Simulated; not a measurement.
# CsSbF6Cd2Mg2, PBE: a self-consistent calculation at fixed positions

Program: an electronic-structure code (development build), plane waves with its own PAW datasets. The cell is a stack of two films. It was generated, and needn't be a real material.

## Input

Lengths are in Å, energies in eV and positions fractional. Keys for the starting density, mixing and convergence are left out.

```yaml
crystal:
  lattice:
    - [5.115804, 0.100651, 0.061843]
    - [-0.365829, -5.39098, 0.057314]
    - [0.107642, -0.102847, 8.776363]
  atoms:
    - { symbol: Cs, position: [0.313789, 0.674881, 0.448979] }
    - { symbol: Sb, position: [0.884624, 0.225063, 0.135464] }
    - { symbol: F, position: [0.768709, 0.530048, 0.259294] }
    - { symbol: F, position: [0.224475, 0.445711, 0.101513] }
    - { symbol: F, position: [0.043085, 0.147374, 0.322244] }
    - { symbol: F, position: [0.976043, 0.988118, 0.033514] }
    - { symbol: F, position: [0.583195, 0.051889, 0.17963] }
    - { symbol: F, position: [0.596071, 0.233739, 0.590397] }
    - { symbol: Cd, position: [0.064925, 0.621837, 0.877397] }
    - { symbol: Cd, position: [0.611681, 0.257081, 0.872237] }
    - { symbol: Mg, position: [0.091573, 0.111313, 0.714157] }
    - { symbol: Mg, position: [0.573391, 0.745426, 0.740923] }
kpoints:
  mp_grid: { grid: [4, 4, 2], shift: [0.5, 0.0, 0.5] }
magnetization:
  spin_polarized: false
scf:
  occupations: { method: fermi_dirac, width: 0.0801 }
  lower_state_search: "off"
hamiltonian:
  pseudopotentials: { kind: paw }
  xc: pbe
basis:
  ecutwfc: 420
```

## Result

- Free energy: -37360.4122 eV per cell, -3113.3677 eV per atom (its zero depends on the PAW datasets)
- Energy extrapolated to zero smearing: -37360.3828 eV per cell
- Valence electrons: 126
- k-points at the start of the run: 16
- Spin: not polarised

Electrons near each atom are the smooth valence density's integral over a sphere (radii in Å: Cs 1.40, Sb 1.40, F 0.96, Cd 1.40, Mg 1.40). The spheres may overlap, only waves up to 11 Å⁻¹ are summed, and the values aren't ionic charges.

| Atom | Electrons |
|---|---|
| Cs 1 | 6.69 |
| Sb 2 | 14.85 |
| F 3 | 6.68 |
| F 4 | 6.71 |
| F 5 | 6.74 |
| F 6 | 6.94 |
| F 7 | 6.84 |
| F 8 | 6.62 |
| Cd 9 | 18.73 |
| Cd 10 | 18.77 |
| Mg 11 | 8.76 |
| Mg 12 | 8.88 |

Long-wave Fourier components of the smooth valence density, as its integral over the cell times exp(-iG·r), in electrons:

| h k l | d, Å | Re | Im |
|---|---|---|---|
| 0 0 1 | 8.773 | 31.8 | 11.6 |
| 0 1 0 | 5.382 | -3.36 | -23.1 |
| 1 0 0 | 5.096 | 12.0 | 12.3 |
| 0 1 1 | 4.636 | -14.0 | -12.5 |
| 0 1 -1 | 4.540 | 4.03 | -5.52 |
| 1 0 1 | 4.457 | 18.5 | -3.20 |
| 0 0 2 | 4.386 | -17.0 | 6.90 |
| 1 0 -1 | 4.357 | 10.6 | 17.9 |
| 1 -1 0 | 3.874 | -18.8 | 2.71 |
| 1 1 0 | 3.548 | 17.2 | 9.54 |
| 1 -1 1 | 3.547 | 2.08 | -5.63 |
| 1 -1 -1 | 3.540 | -29.8 | 2.37 |
| 0 1 2 | 3.440 | -15.9 | -14.2 |
| 1 0 2 | 3.368 | 6.11 | -7.64 |

This state isn't known to be the ground state.
